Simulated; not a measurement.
# S4Bi3Ta, r2SCAN: a self-consistent calculation at fixed positions

Program: an electronic-structure code (development build), plane waves with its own PAW datasets. The cell is a known structure type with other elements put in, at an estimated volume. It was generated, and needn't be a real material.

## Input

Lengths are in Å, energies in eV and positions fractional. Keys for the starting density, mixing and convergence are left out.

```yaml
crystal:
  lattice:
    - [-3.859893, 3.859893, 3.859893]
    - [3.859893, -3.859893, 3.859893]
    - [3.859893, 3.859893, -3.859893]
  atoms:
    - { symbol: S, position: [0.36, 0.36, 0.36] }
    - { symbol: S, position: [0.64, 0.0, 0.0] }
    - { symbol: S, position: [0.0, 0.0, 0.64] }
    - { symbol: S, position: [0.0, 0.64, 0.0] }
    - { symbol: Bi, position: [0.0, 0.5, 0.5] }
    - { symbol: Bi, position: [0.5, 0.0, 0.5] }
    - { symbol: Bi, position: [0.5, 0.5, 0.0] }
    - { symbol: Ta, position: [0.0, 0.0, 0.0] }
kpoints:
  mp_grid: { grid: [4, 4, 4], shift: [0.0, 0.0, 0.0] }
magnetization:
  spin_polarized: false
scf:
  occupations: { method: fermi_dirac }
  lower_state_search: "off"
hamiltonian:
  pseudopotentials: { kind: paw }
  xc: r2scan
basis:
  ecutwfc: 500
```

## Result

- Free energy: -50801.5335 eV per cell, -6350.1917 eV per atom (its zero depends on the PAW datasets)
- Energy extrapolated to zero smearing: -50801.4565 eV per cell
- Valence electrons: 82
- k-points at the start of the run: 8
- Spin: not polarised

Electrons near each atom are the smooth valence density's integral over a sphere (radii in Å: S 1.32, Bi 1.40, Ta 1.40). The spheres may overlap, only waves up to 11 Å⁻¹ are summed, and the values aren't ionic charges.

| Atom | Electrons |
|---|---|
| S 1 | 5.24 |
| S 2 | 5.24 |
| S 3 | 5.24 |
| S 4 | 5.24 |
| Bi 5 | 12.57 |
| Bi 6 | 12.57 |
| Bi 7 | 12.57 |
| Ta 8 | 11.09 |

Long-wave Fourier components of the smooth valence density, as its integral over the cell times exp(-iG·r), in electrons:

| h k l | d, Å | Re | Im |
|---|---|---|---|
| 1 0 0 | 5.459 | 1.57 | 0.00 |
| 0 0 1 | 5.459 | 1.57 | 0.00 |
| 0 1 0 | 5.459 | 1.57 | 0.00 |
| 0 1 -1 | 5.459 | 1.57 | 0.00 |
| 1 0 -1 | 5.459 | 1.57 | 0.00 |
| 1 -1 0 | 5.459 | 1.57 | 0.00 |
| 1 1 -1 | 3.860 | 28.3 | 0.00 |
| 1 -1 1 | 3.860 | 28.3 | 0.00 |
| 1 -1 -1 | 3.860 | 28.3 | 0.00 |
| 1 0 1 | 3.152 | -2.60 | 7.21 |
| 1 1 0 | 3.152 | -2.60 | 7.21 |
| 0 1 1 | 3.152 | -2.60 | 7.21 |
| 0 1 -2 | 3.152 | -2.60 | 7.21 |
| 0 2 -1 | 3.152 | -2.60 | -7.21 |

This state isn't known to be the ground state.
